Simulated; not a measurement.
# Ca2Mg4As4, PBE: a self-consistent calculation at fixed positions

Program: an electronic-structure code (development build), plane waves with its own PAW datasets. The cell is a slab in vacuum. It was generated, and needn't be a real material.

## Input

Lengths are in Å, energies in eV and positions fractional. Keys for the starting density, mixing and convergence are left out.

```yaml
crystal:
  lattice:
    - [4.413516, 0.0, 0.0]
    - [-0.018816, 7.262289, 0.0]
    - [0.0, 0.0, 21.52260078]
  atoms:
    - { symbol: Ca, position: [0.402845, 0.015087, 0.47046155] }
    - { symbol: Ca, position: [0.892807, 0.043537, 0.64773829] }
    - { symbol: Mg, position: [0.393322, 0.678689, 0.359939] }
    - { symbol: Mg, position: [0.952436, 0.636471, 0.53190197] }
    - { symbol: Mg, position: [0.862058, 0.373061, 0.41289525] }
    - { symbol: Mg, position: [0.425963, 0.361499, 0.59816797] }
    - { symbol: As, position: [0.474541, 0.249888, 0.35226171] }
    - { symbol: As, position: [0.91962, 0.239727, 0.54356757] }
    - { symbol: As, position: [0.855335, 0.725683, 0.41756702] }
    - { symbol: As, position: [0.355688, 0.728942, 0.59483178] }
kpoints:
  mp_grid: { grid: [4, 3, 1], shift: [0.0, 0.5, 0.0] }
magnetization:
  spin_polarized: false
scf:
  occupations: { method: fermi_dirac }
hamiltonian:
  pseudopotentials: { kind: paw }
  xc: pbe
basis:
  ecutwfc: 420
efield:
  axis: 3
  dipole_correction: true
```

## Result

- Free energy: -30756.6933 eV per cell, -3075.6693 eV per atom (its zero depends on the PAW datasets)
- Energy extrapolated to zero smearing: -30756.6142 eV per cell
- Valence electrons: 120
- k-points at the start of the run: 7
- Spin: not polarised

Electrons near each atom are the smooth valence density's integral over a sphere (radii in Å: Ca 1.40, Mg 1.40, As 1.40). The spheres may overlap, only waves up to 11 Å⁻¹ are summed, and the values aren't ionic charges.

| Atom | Electrons |
|---|---|
| Ca 1 | 8.36 |
| Ca 2 | 8.41 |
| Mg 3 | 8.86 |
| Mg 4 | 9.06 |
| Mg 5 | 9.07 |
| Mg 6 | 8.93 |
| As 7 | 13.90 |
| As 8 | 14.17 |
| As 9 | 14.23 |
| As 10 | 14.07 |

Long-wave Fourier components of the smooth valence density, as its integral over the cell times exp(-iG·r), in electrons:

| h k l | d, Å | Re | Im |
|---|---|---|---|
| 0 0 1 | 21.523 | -96.6 | -5.97 |
| 0 0 2 | 10.761 | 41.9 | 4.87 |
| 0 1 0 | 7.262 | -8.41 | -1.88 |
| 0 0 3 | 7.174 | 10.7 | 4.03 |
| 0 1 1 | 6.881 | 6.36 | 6.63 |
| 0 1 -1 | 6.881 | 8.99 | -7.09 |
| 0 1 2 | 6.020 | -5.53 | -3.12 |
| 0 1 -2 | 6.020 | -4.04 | 10.4 |
| 0 0 4 | 5.381 | -35.8 | -14.4 |
| 0 1 3 | 5.104 | 4.84 | -4.06 |
| 0 1 -3 | 5.104 | -6.99 | -1.91 |
| 1 0 0 | 4.413 | -2.28 | 4.31 |
| 1 0 1 | 4.324 | 0.83 | 4.39 |
| 1 0 -1 | 4.324 | -7.05 | -14.6 |

This state isn't known to be the ground state.
